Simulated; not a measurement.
# La2I2O6, PBE: a self-consistent calculation at fixed positions

Program: an electronic-structure code (development build), plane waves with its own PAW datasets. The cell is a known structure type with other elements put in, at an estimated volume, with no exact symmetry. It was generated, and needn't be a real material.

## Input

Lengths are in Å, energies in eV and positions fractional. Keys for the starting density, mixing and convergence are left out.

```yaml
crystal:
  lattice:
    - [4.887088, 0.0, 0.0]
    - [-1.744521, 5.906036, 0.0]
    - [-0.00502, -0.043089, 7.749277]
  atoms:
    - { symbol: La, position: [0.9215, 0.00166, 0.7947] }
    - { symbol: La, position: [0.92336, 0.00331, 0.30214] }
    - { symbol: I, position: [0.5795, 0.30618, 0.04906] }
    - { symbol: I, position: [0.6394, 0.40551, 0.55046] }
    - { symbol: O, position: [0.95295, 0.26784, 0.04899] }
    - { symbol: O, position: [0.9294, 0.25243, 0.5498] }
    - { symbol: O, position: [0.7595, 0.60987, 0.36341] }
    - { symbol: O, position: [0.43523, 0.10617, 0.85905] }
    - { symbol: O, position: [0.43736, 0.10889, 0.23935] }
    - { symbol: O, position: [0.75513, 0.60479, 0.74305] }
kpoints:
  mp_grid: { grid: [4, 3, 3], shift: [0.5, 0.5, 0.0] }
magnetization:
  spin_polarized: false
scf:
  occupations: { method: fermi_dirac, width: 0.0567 }
  lower_state_search: "off"
hamiltonian:
  pseudopotentials: { kind: paw }
  xc: pbe
basis:
  ecutwfc: 420
```

## Result

- Free energy: -30925.3368 eV per cell, -3092.5337 eV per atom (its zero depends on the PAW datasets)
- Energy extrapolated to zero smearing: -30925.2951 eV per cell
- Valence electrons: 92
- k-points at the start of the run: 18
- Spin: not polarised

Electrons near each atom are the smooth valence density's integral over a sphere (radii in Å: La 1.40, I 1.40, O 0.95). The spheres may overlap, only waves up to 11 Å⁻¹ are summed, and the values aren't ionic charges.

| Atom | Electrons |
|---|---|
| La 1 | 8.20 |
| La 2 | 8.20 |
| I 3 | 15.64 |
| I 4 | 15.61 |
| O 5 | 5.69 |
| O 6 | 5.71 |
| O 7 | 5.67 |
| O 8 | 5.69 |
| O 9 | 5.69 |
| O 10 | 5.67 |

Long-wave Fourier components of the smooth valence density, as its integral over the cell times exp(-iG·r), in electrons:

| h k l | d, Å | Re | Im |
|---|---|---|---|
| 0 0 1 | 7.749 | -0.34 | 0.39 |
| 0 1 0 | 5.906 | -1.59 | -32.9 |
| 0 1 -1 | 4.710 | 13.9 | -5.71 |
| 1 0 0 | 4.687 | -7.21 | 33.0 |
| 0 1 1 | 4.685 | 7.96 | -13.1 |
| 1 -1 0 | 4.314 | 7.55 | -27.1 |
| 1 0 -1 | 4.014 | -3.13 | -10.8 |
| 1 0 1 | 4.006 | -9.28 | -7.23 |
| 0 0 2 | 3.875 | 6.46 | -4.50 |
| 1 -1 1 | 3.773 | -6.40 | 1.89 |
| 1 -1 -1 | 3.766 | -6.58 | -2.28 |
| 1 1 0 | 3.250 | 13.6 | -5.14 |
| 0 1 -2 | 3.248 | -3.17 | -33.0 |
| 0 1 2 | 3.231 | -33.0 | -7.54 |

This state isn't known to be the ground state.
